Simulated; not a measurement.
# ReO6CoSr2, PBE: a self-consistent calculation at fixed positions

Program: an electronic-structure code (development build), plane waves with its own PAW datasets. The cell is a known structure type with other elements put in, then strained and with its atoms displaced. It was generated, and needn't be a real material.

## Input

Lengths are in Å, energies in eV and positions fractional. Keys for the starting density, mixing and convergence are left out.

```yaml
crystal:
  lattice:
    - [-0.08282, 3.86644, 3.989322]
    - [3.85034, -0.006255, 3.912756]
    - [3.828682, 3.768217, 0.015403]
  atoms:
    - { symbol: Re, position: [0.994432, 0.024844, 0.995372] }
    - { symbol: O, position: [0.806276, 0.198969, 0.267638] }
    - { symbol: O, position: [0.271749, 0.779427, 0.188708] }
    - { symbol: O, position: [0.253489, 0.753814, 0.71098] }
    - { symbol: O, position: [0.740392, 0.21785, 0.796667] }
    - { symbol: O, position: [0.254756, 0.279862, 0.740863] }
    - { symbol: O, position: [0.751445, 0.740648, 0.249491] }
    - { symbol: Co, position: [0.535965, 0.481064, 0.489294] }
    - { symbol: Sr, position: [0.241998, 0.280656, 0.259164] }
    - { symbol: Sr, position: [0.757782, 0.73876, 0.770833] }
kpoints:
  mp_grid: { grid: [4, 4, 4], shift: [0.0, 0.0, 0.5] }
magnetization:
  spin_polarized: false
scf:
  occupations: { method: fermi_dirac }
  lower_state_search: "off"
hamiltonian:
  pseudopotentials: { kind: paw }
  xc: pbe
basis:
  ecutwfc: 420
```

## Result

- Free energy: -26490.5853 eV per cell, -2649.0585 eV per atom (its zero depends on the PAW datasets)
- Energy extrapolated to zero smearing: -26490.4753 eV per cell
- Valence electrons: 88
- k-points at the start of the run: 32
- Spin: not polarised

Electrons near each atom are the smooth valence density's integral over a sphere (radii in Å: Re 1.40, O 0.95, Co 1.39, Sr 1.40). The spheres may overlap, only waves up to 11 Å⁻¹ are summed, and the values aren't ionic charges.

| Atom | Electrons |
|---|---|
| Re 1 | 15.17 |
| O 2 | 5.88 |
| O 3 | 5.80 |
| O 4 | 5.67 |
| O 5 | 5.87 |
| O 6 | 5.71 |
| O 7 | 5.72 |
| Co 8 | 17.49 |
| Sr 9 | 8.09 |
| Sr 10 | 8.11 |

Long-wave Fourier components of the smooth valence density, as its integral over the cell times exp(-iG·r), in electrons:

| h k l | d, Å | Re | Im |
|---|---|---|---|
| 1 0 0 | 4.580 | -1.93 | 3.23 |
| 0 1 0 | 4.463 | -2.87 | -2.75 |
| 1 1 1 | 4.451 | -5.52 | -0.45 |
| 0 0 1 | 4.427 | -1.76 | -0.63 |
| 1 1 0 | 3.942 | 21.6 | -1.84 |
| 0 1 1 | 3.880 | 22.0 | 1.21 |
| 1 0 1 | 3.819 | 21.6 | -1.54 |
| 1 0 -1 | 2.786 | 18.2 | -0.71 |
| 2 1 1 | 2.775 | 18.3 | -5.36 |
| 1 -1 0 | 2.759 | 19.1 | 1.26 |
| 1 2 1 | 2.744 | 18.7 | -2.91 |
| 0 1 -1 | 2.711 | 19.3 | 1.26 |
| 1 1 2 | 2.686 | 19.5 | -3.53 |
| 2 1 0 | 2.399 | -4.67 | 2.90 |

This state isn't known to be the ground state.
